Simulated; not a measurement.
# Se4Na4K4, PBE: a self-consistent calculation at fixed positions

Program: an electronic-structure code (development build), plane waves with its own PAW datasets. The cell is a known structure type with other elements put in, at an estimated volume, with no exact symmetry. It was generated, and needn't be a real material.

## Input

Lengths are in Å, energies in eV and positions fractional. Keys for the starting density, mixing and convergence are left out.

```yaml
crystal:
  lattice:
    - [8.15918174, -0.00824369, 0.0011556]
    - [-0.00492528, 4.87770426, -0.00410406]
    - [0.00123996, -0.00736962, 8.77061331]
  atoms:
    - { symbol: Se, position: [0.2179, 0.254707, 0.406952] }
    - { symbol: Se, position: [0.266436, 0.780221, 0.896683] }
    - { symbol: Se, position: [0.729458, 0.282645, 0.116954] }
    - { symbol: Se, position: [0.77278, 0.771669, 0.619673] }
    - { symbol: Na, position: [0.360394, 0.267326, 0.079936] }
    - { symbol: Na, position: [0.120792, 0.737781, 0.553962] }
    - { symbol: Na, position: [0.87445, 0.267528, 0.43317] }
    - { symbol: Na, position: [0.67063, 0.748386, 0.946421] }
    - { symbol: K, position: [0.465549, 0.228641, 0.694662] }
    - { symbol: K, position: [0.029604, 0.76164, 0.207825] }
    - { symbol: K, position: [0.971409, 0.2888, 0.800367] }
    - { symbol: K, position: [0.51462, 0.717346, 0.295645] }
kpoints:
  mp_grid: { grid: [3, 4, 2], shift: [0.0, 0.0, 0.5] }
magnetization:
  spin_polarized: false
scf:
  occupations: { method: fermi_dirac }
hamiltonian:
  pseudopotentials: { kind: paw }
  xc: pbe
basis:
  ecutwfc: 420
```

## Result

- Free energy: -33985.9002 eV per cell, -2832.1583 eV per atom (its zero depends on the PAW datasets)
- Energy extrapolated to zero smearing: -33985.9002 eV per cell
- Valence electrons: 136
- k-points at the start of the run: 12
- Spin: not polarised

Electrons near each atom are the smooth valence density's integral over a sphere (radii in Å: Se 1.40, Na 1.40, K 1.40). The spheres may overlap, only waves up to 11 Å⁻¹ are summed, and the values aren't ionic charges.

| Atom | Electrons |
|---|---|
| Se 1 | 15.05 |
| Se 2 | 14.97 |
| Se 3 | 15.02 |
| Se 4 | 15.00 |
| Na 5 | 8.26 |
| Na 6 | 8.31 |
| Na 7 | 8.30 |
| Na 8 | 8.28 |
| K 9 | 7.85 |
| K 10 | 7.84 |
| K 11 | 7.84 |
| K 12 | 7.84 |

Long-wave Fourier components of the smooth valence density, as the integral over the cell of the density times exp(-iG·r), in electrons:

| h k l | d, Å | Re | Im |
|---|---|---|---|
| 0 0 1 | 8.771 | -1.09 | -1.14 |
| 1 0 0 | 8.159 | 4.30 | 0.17 |
| 1 0 1 | 5.975 | -17.5 | 3.33 |
| 1 0 -1 | 5.973 | -15.8 | 1.00 |
| 0 1 0 | 4.878 | -2.74 | 0.07 |
| 0 0 2 | 4.385 | 10.5 | -2.33 |
| 0 1 -1 | 4.266 | 19.4 | -2.80 |
| 0 1 1 | 4.260 | -21.0 | 8.04 |
| 1 -1 0 | 4.190 | 0.91 | -4.29 |
| 1 1 0 | 4.183 | -2.44 | -2.28 |
| 2 0 0 | 4.080 | -31.0 | 0.39 |
| 1 0 2 | 3.863 | 33.2 | 0.23 |
| 1 0 -2 | 3.862 | -28.0 | -8.20 |
| 1 -1 1 | 3.783 | -18.1 | -6.49 |

This state isn't known to be the ground state.
